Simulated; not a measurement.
# Ag2Sm2, a composed functional: a self-consistent calculation at fixed positions

Program: an electronic-structure code (development build), plane waves with its own PAW datasets. The cell is a crystal's, with a point defect. It was generated, and needn't be a real material.

## Input

Lengths are in Å, energies in eV and positions fractional. Keys for the starting density, mixing and convergence are left out.

```yaml
crystal:
  lattice:
    - [3.680325, -0.015661, -3.668721]
    - [-0.007982, 3.665443, 0.007678]
    - [3.681744, -0.000304, 3.67014]
  atoms:
    - { symbol: Ag, position: [0.014818, 0.996795, 0.984818] }
    - { symbol: Sm, position: [0.497288, 0.983019, 0.517942] }
    - { symbol: Sm, position: [0.002117, 0.522595, 0.513405] }
    - { symbol: Ag, position: [0.516565, 0.506765, 0.01029] }
kpoints:
  mp_grid: { grid: [4, 5, 4], shift: [0.5, 0.5, 0.5] }
magnetization:
  spin_polarized: false
scf:
  occupations: { method: fermi_dirac }
  lower_state_search: standard
hamiltonian:
  pseudopotentials: { kind: paw }
  xc: { exchange: r2scan, correlation: pbe }
basis:
  ecutwfc: 500
```

## Result

- Free energy: -31710.9841 eV per cell, -7927.7460 eV per atom (its zero depends on the PAW datasets)
- Energy extrapolated to zero smearing: -31710.8631 eV per cell
- Valence electrons: 70
- k-points at the start of the run: 40
- Spin: not polarised

Electrons near each atom are the smooth valence density's integral over a sphere (radii in Å: Ag 1.40, Sm 1.40). The spheres may overlap, only waves up to 11 Å⁻¹ are summed, and the values aren't ionic charges.

| Atom | Electrons |
|---|---|
| Ag 1 | 18.02 |
| Sm 2 | 13.84 |
| Sm 3 | 13.84 |
| Ag 4 | 18.01 |

Long-wave Fourier components of the smooth valence density, as its integral over the cell times exp(-iG·r), in electrons:

| h k l | d, Å | Re | Im |
|---|---|---|---|
| 0 0 1 | 5.199 | 7.70 | 3.00 |
| 1 0 0 | 5.197 | 0.02 | -0.20 |
| 1 0 1 | 3.681 | 0.21 | 2.49 |
| 1 0 -1 | 3.669 | -0.31 | -1.54 |
| 0 1 0 | 3.665 | 0.05 | 3.46 |
| 1 -1 0 | 3.004 | 8.11 | -2.55 |
| 0 1 -1 | 2.996 | 0.16 | -3.64 |
| 0 1 1 | 2.995 | -0.24 | 0.93 |
| 1 1 0 | 2.987 | 8.10 | -2.50 |
| 1 -1 1 | 2.603 | 37.1 | -2.76 |
| 0 0 2 | 2.599 | 36.9 | -2.25 |
| 1 -1 -1 | 2.599 | 36.9 | -0.56 |
| 2 0 0 | 2.598 | 36.8 | -4.34 |
| 1 1 1 | 2.592 | 36.7 | -3.75 |

This state isn't known to be the ground state.
